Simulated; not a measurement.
# Lu6Sb2Fe, PBE: a self-consistent calculation at fixed positions

Program: an electronic-structure code (development build), plane waves with its own PAW datasets. The cell is disordered. It was generated, and needn't be a real material.

## Input

Lengths are in Å, energies in eV and positions fractional. Keys for the starting density, mixing and convergence are left out.

```yaml
crystal:
  lattice:
    - [6.584254, 0.373721, 0.353447]
    - [-1.956578, 6.013694, -0.520942]
    - [-0.13411, 1.774824, 5.820646]
  atoms:
    - { symbol: Lu, position: [0.083914, 0.023104, 0.589227] }
    - { symbol: Lu, position: [0.57079, 0.686832, 0.467774] }
    - { symbol: Lu, position: [0.97511, 0.510949, 0.511439] }
    - { symbol: Sb, position: [0.90405, 0.12496, 0.977595] }
    - { symbol: Sb, position: [0.159941, 0.909515, 0.165046] }
    - { symbol: Lu, position: [0.254874, 0.645372, 0.880141] }
    - { symbol: Lu, position: [0.440175, 0.320943, 0.199941] }
    - { symbol: Lu, position: [0.531073, 0.156195, 0.762292] }
    - { symbol: Fe, position: [0.757292, 0.141741, 0.360201] }
kpoints:
  mp_grid: { grid: [3, 3, 3], shift: [0.0, 0.5, 0.0] }
magnetization:
  spin_polarized: false
scf:
  occupations: { method: fermi_dirac }
  lower_state_search: "off"
hamiltonian:
  pseudopotentials: { kind: paw }
  xc: pbe
basis:
  ecutwfc: 420
```

## Result

- Free energy: -105840.8494 eV per cell, -11760.0944 eV per atom (its zero depends on the PAW datasets)
- Energy extrapolated to zero smearing: -105840.6851 eV per cell
- Valence electrons: 196
- k-points at the start of the run: 14
- Spin: not polarised

Electrons near each atom are the smooth valence density's integral over a sphere (radii in Å: Lu 1.40, Sb 1.40, Fe 1.40). The spheres may overlap, only waves up to 11 Å⁻¹ are summed, and the values aren't ionic charges.

| Atom | Electrons |
|---|---|
| Lu 1 | 23.04 |
| Lu 2 | 22.86 |
| Lu 3 | 22.97 |
| Sb 4 | 13.35 |
| Sb 5 | 13.46 |
| Lu 6 | 23.00 |
| Lu 7 | 23.00 |
| Lu 8 | 22.97 |
| Fe 9 | 15.68 |

Long-wave Fourier components of the smooth valence density, as its integral over the cell times exp(-iG·r), in electrons:

| h k l | d, Å | Re | Im |
|---|---|---|---|
| 1 0 0 | 6.346 | -3.94 | -13.4 |
| 0 1 0 | 5.974 | 9.52 | -15.7 |
| 0 0 1 | 5.926 | -28.2 | 4.78 |
| 1 -1 0 | 5.102 | -9.50 | -5.54 |
| 0 1 1 | 4.777 | -0.57 | -2.45 |
| 1 0 1 | 4.575 | -1.86 | -19.6 |
| 1 0 -1 | 4.122 | -23.7 | -34.1 |
| 1 -1 -1 | 4.090 | -5.51 | 26.1 |
| 1 1 0 | 3.855 | 35.1 | 16.8 |
| 0 1 -1 | 3.802 | 14.5 | -17.8 |
| 1 -1 1 | 3.675 | -14.2 | -22.8 |
| 1 1 1 | 3.591 | 24.0 | 30.6 |
| 2 -1 0 | 3.187 | -32.7 | -0.80 |
| 2 0 0 | 3.173 | 35.7 | -15.9 |

This state isn't known to be the ground state.
